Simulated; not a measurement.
# CoCl2, r2SCAN +U with spin-orbit coupling: a self-consistent calculation at fixed positions

Program: an electronic-structure code (development build), plane waves with its own PAW datasets. The cell is a known structure type with other elements put in, then strained and with its atoms displaced. It was generated, and needn't be a real material.

## Input

Lengths are in Å, energies in eV and positions fractional. Keys for the starting density, mixing and convergence are left out.

```yaml
crystal:
  lattice:
    - [3.608755, 0.015945, 0.011072]
    - [-1.790569, 3.093946, 0.00411]
    - [-1.781691, 1.044192, 5.863936]
  atoms:
    - { symbol: Co, position: [0.043874, 0.97701, 0.037289], spin: 3, spin_axis: [-0.28659, 0.16796, 0.94322] }
    - { symbol: Cl, position: [0.226422, 0.783833, 0.732255] }
    - { symbol: Cl, position: [0.71735, 0.228983, 0.248614] }
kpoints:
  mp_grid: { grid: [6, 6, 3], shift: [0.0, 0.5, 0.0] }
magnetization:
  noncollinear: true
  spin_orbit: true
scf:
  occupations: { method: cold, width: 0.0758 }
hamiltonian:
  pseudopotentials: { kind: paw_fr }
  xc: r2scan
  hubbard:
    projectors: all-electron-ortho-atomic
    sites: [{ species: Co, l: d, u_eff: 5.11 }]
basis:
  ecutwfc: 500
```

## Result

- Free energy: -7298.2853 eV per cell, -2432.7618 eV per atom (its zero depends on the PAW datasets)
- Energy extrapolated to zero smearing: -7298.2853 eV per cell
- Valence electrons: 31
- k-points at the start of the run: 108
- Spin: spinor wavefunctions
- Total spin moment of the cell: about (-0.9, 0.5, 2.8) μB

Electrons near each atom are the smooth valence density's integral over a sphere (radii in Å: Co 1.39, Cl 1.28). The spheres may overlap, only waves up to 11 Å⁻¹ are summed, and the values aren't ionic charges. The spin moments are the program's own, under a smooth weight round each atom that overlaps its neighbours', so an atom can show some of a neighbour's spin and they needn't add up to the total.

| Atom | Electrons | Spin moment (x, y, z), μB |
|---|---|---|
| Co 1 | 15.86 | -0.77, 0.45, 2.52 |
| Cl 2 | 6.19 | -0.02, 0.01, 0.06 |
| Cl 3 | 6.31 | -0.03, 0.02, 0.10 |

Eigenvalues of the Hubbard occupation matrices (spin and orbital together):

- Co 1 3d: 0.02 0.08 0.10 1.00 1.00 1.00 1.00 1.00 1.00 1.00

Long-wave Fourier components of the smooth valence density, as its integral over the cell times exp(-iG·r), in electrons:

| h k l | d, Å | Re | Im |
|---|---|---|---|
| 0 0 1 | 5.866 | 14.2 | -3.45 |
| 1 0 0 | 3.087 | 11.8 | -3.45 |
| 1 -1 -1 | 3.059 | 11.5 | -2.42 |
| 0 1 0 | 3.051 | 13.5 | 1.74 |
| 1 0 -1 | 2.942 | 5.46 | -1.32 |
| 0 0 2 | 2.933 | 4.20 | -6.40 |
| 1 -1 0 | 2.932 | 4.58 | -6.50 |
| 0 1 1 | 2.931 | 5.45 | -1.24 |
| 1 0 1 | 2.561 | 15.1 | -4.32 |
| 1 -1 -2 | 2.535 | 16.5 | 1.06 |
| 0 1 -1 | 2.528 | 15.6 | 3.69 |
| 0 1 2 | 2.334 | 9.77 | -3.46 |
| 1 -1 1 | 2.332 | 9.22 | -6.38 |
| 1 0 -2 | 2.330 | 11.0 | 2.06 |

This state isn't known to be the ground state.
